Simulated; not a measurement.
# Hg2Sn2Cu4S8, PBE +U: a self-consistent calculation at fixed positions

Program: an electronic-structure code (development build), plane waves with its own PAW datasets. The cell is strained, with displaced atoms. It was generated, and needn't be a real material.

## Input

Lengths are in Å, energies in eV and positions fractional. Keys for the starting density, mixing and convergence are left out.

```yaml
crystal:
  lattice:
    - [-2.896424, 8.339137, 5.525817]
    - [5.665972, -0.007709, -0.053305]
    - [2.881005, 2.814385, -5.587184]
  atoms:
    - { symbol: Hg, position: [0.001779, 0.989636, 0.007734] }
    - { symbol: Hg, position: [0.503145, 0.014616, 0.505338] }
    - { symbol: Sn, position: [0.252498, 0.487136, 0.259941] }
    - { symbol: Sn, position: [0.750247, 0.49419, 0.753664] }
    - { symbol: Cu, position: [0.128888, 0.750723, 0.620928], spin: 1.0 }
    - { symbol: Cu, position: [0.622978, 0.742597, 0.122443], spin: 1.0 }
    - { symbol: Cu, position: [0.377762, 0.246352, 0.880003], spin: 1.0 }
    - { symbol: Cu, position: [0.871844, 0.241319, 0.374075], spin: 1.0 }
    - { symbol: S, position: [0.300334, 0.603508, 0.582786] }
    - { symbol: S, position: [0.798836, 0.593855, 0.080488] }
    - { symbol: S, position: [0.20033, 0.879201, 0.927971] }
    - { symbol: S, position: [0.704002, 0.883028, 0.428745] }
    - { symbol: S, position: [0.059494, 0.118298, 0.333742] }
    - { symbol: S, position: [0.565254, 0.122501, 0.831012] }
    - { symbol: S, position: [0.43982, 0.390167, 0.164534] }
    - { symbol: S, position: [0.938851, 0.399972, 0.670996] }
kpoints:
  mp_grid: { grid: [2, 4, 3], shift: [0.5, 0.0, 0.0] }
magnetization:
  spin_polarized: true
scf:
  occupations: { method: fermi_dirac }
hamiltonian:
  pseudopotentials: { kind: paw }
  xc: pbe
  hubbard:
    sites: [{ species: Cu, l: d, u_eff: 1.03 }]
    projectors: all-electron-ortho-atomic
basis:
  ecutwfc: 420
```

## Result

- Free energy: -73396.6278 eV per cell, -4587.2892 eV per atom (its zero depends on the PAW datasets)
- Energy extrapolated to zero smearing: -73396.6201 eV per cell
- Valence electrons: 192
- k-points at the start of the run: 12
- Spin: collinear, with every site's spin moment under 0.01 μB

Electrons near each atom are the smooth valence density's integral over a sphere (radii in Å: Hg 1.40, Sn 1.40, Cu 1.40, S 1.32). The spheres may overlap, only waves up to 11 Å⁻¹ are summed, and the values aren't ionic charges.

| Atom | Electrons |
|---|---|
| Hg 1 | 18.55 |
| Hg 2 | 18.59 |
| Sn 3 | 12.26 |
| Sn 4 | 12.34 |
| Cu 5 | 18.61 |
| Cu 6 | 18.57 |
| Cu 7 | 18.60 |
| Cu 8 | 18.64 |
| S 9 | 5.37 |
| S 10 | 5.39 |
| S 11 | 5.36 |
| S 12 | 5.39 |
| S 13 | 5.40 |
| S 14 | 5.45 |
| S 15 | 5.41 |
| S 16 | 5.38 |

Long-wave Fourier components of the smooth valence density, as its integral over the cell times exp(-iG·r), in electrons:

| h k l | d, Å | Re | Im |
|---|---|---|---|
| 1 0 0 | 9.921 | -1.00 | 0.44 |
| 0 0 1 | 6.193 | -0.02 | -0.60 |
| 1 0 -1 | 5.544 | -18.1 | 1.98 |
| 1 -1 -1 | 5.084 | 10.9 | 2.06 |
| 0 1 0 | 5.007 | 10.4 | -2.04 |
| 1 0 1 | 5.004 | 8.81 | -1.11 |
| 2 0 0 | 4.960 | 8.75 | -0.61 |
| 0 1 1 | 4.943 | -1.83 | 1.38 |
| 1 -1 0 | 4.918 | 0.40 | -3.02 |
| 2 -1 -1 | 4.197 | 0.23 | -2.44 |
| 1 1 0 | 4.126 | 1.84 | 2.47 |
| 2 0 -1 | 4.106 | 1.44 | 0.97 |
| 2 -1 0 | 3.980 | -15.0 | 0.31 |
| 1 1 1 | 3.968 | -15.0 | -4.87 |

This state isn't known to be the ground state.
